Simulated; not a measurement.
# O8Zn4Sr4, PBE: a self-consistent calculation at fixed positions

Program: an electronic-structure code (development build), plane waves with its own PAW datasets. The cell is strained, with displaced atoms. It was generated, and needn't be a real material.

## Input

Lengths are in Å, energies in eV and positions fractional. Keys for the starting density, mixing and convergence are left out.

```yaml
crystal:
  lattice:
    - [3.289797, 0.029378, 0.019633]
    - [0.051214, 5.699327, 0.073544]
    - [0.066637, 0.143184, 11.109678]
  atoms:
    - { symbol: O, position: [0.228298, 0.232922, 0.460758] }
    - { symbol: O, position: [0.776624, 0.253766, 0.956919] }
    - { symbol: O, position: [0.764501, 0.754038, 0.539384] }
    - { symbol: O, position: [0.227401, 0.73285, 0.037386] }
    - { symbol: Zn, position: [0.254497, 0.801726, 0.62127] }
    - { symbol: Zn, position: [0.760108, 0.687762, 0.130529] }
    - { symbol: Zn, position: [0.789202, 0.214618, 0.369985] }
    - { symbol: Zn, position: [0.218147, 0.302411, 0.864819] }
    - { symbol: O, position: [0.286874, 0.04911, 0.73893] }
    - { symbol: O, position: [0.741384, 0.450531, 0.244524] }
    - { symbol: O, position: [0.718367, 0.958739, 0.259077] }
    - { symbol: O, position: [0.237483, 0.53928, 0.756063] }
    - { symbol: Sr, position: [0.221866, 0.184466, 0.12481] }
    - { symbol: Sr, position: [0.75919, 0.284694, 0.627415] }
    - { symbol: Sr, position: [0.764497, 0.817361, 0.876482] }
    - { symbol: Sr, position: [0.296832, 0.685859, 0.367995] }
kpoints:
  mp_grid: { grid: [6, 3, 2], shift: [0.0, 0.0, 0.5] }
magnetization:
  spin_polarized: false
scf:
  occupations: { method: fermi_dirac }
  lower_state_search: "off"
hamiltonian:
  pseudopotentials: { kind: paw }
  xc: pbe
basis:
  ecutwfc: 420
```

## Result

- Free energy: -32004.0643 eV per cell, -2000.2540 eV per atom (its zero depends on the PAW datasets)
- Energy extrapolated to zero smearing: -32004.0643 eV per cell
- Valence electrons: 136
- k-points at the start of the run: 18
- Spin: not polarised

Electrons near each atom are the smooth valence density's integral over a sphere (radii in Å: O 0.95, Zn 1.40, Sr 1.40). The spheres may overlap, only waves up to 11 Å⁻¹ are summed, and the values aren't ionic charges.

| Atom | Electrons |
|---|---|
| O 1 | 5.72 |
| O 2 | 5.72 |
| O 3 | 5.69 |
| O 4 | 5.70 |
| Zn 5 | 12.06 |
| Zn 6 | 12.17 |
| Zn 7 | 12.33 |
| Zn 8 | 12.46 |
| O 9 | 5.73 |
| O 10 | 5.77 |
| O 11 | 5.71 |
| O 12 | 5.73 |
| Sr 13 | 8.19 |
| Sr 14 | 8.23 |
| Sr 15 | 8.18 |
| Sr 16 | 8.22 |

Long-wave Fourier components of the smooth valence density, as the integral over the cell of the density times exp(-iG·r), in electrons:

| h k l | d, Å | Re | Im |
|---|---|---|---|
| 0 0 1 | 11.106 | -0.65 | -0.22 |
| 0 1 0 | 5.697 | -0.18 | -1.62 |
| 0 0 2 | 5.553 | -5.73 | 0.16 |
| 0 1 1 | 5.123 | -3.06 | 2.09 |
| 0 1 -1 | 5.017 | -5.13 | -1.42 |
| 0 1 2 | 4.029 | 23.4 | 0.87 |
| 0 1 -2 | 3.927 | -21.4 | 3.17 |
| 0 0 3 | 3.702 | -0.15 | 1.36 |
| 1 0 0 | 3.289 | 5.04 | 0.22 |
| 1 0 1 | 3.164 | 27.2 | 1.23 |
| 1 0 -1 | 3.144 | -22.2 | -0.03 |
| 0 1 3 | 3.141 | 2.41 | 1.89 |
| 0 1 -3 | 3.069 | 6.99 | -2.23 |
| 1 1 0 | 2.871 | -0.87 | -5.53 |

This state isn't known to be the ground state.
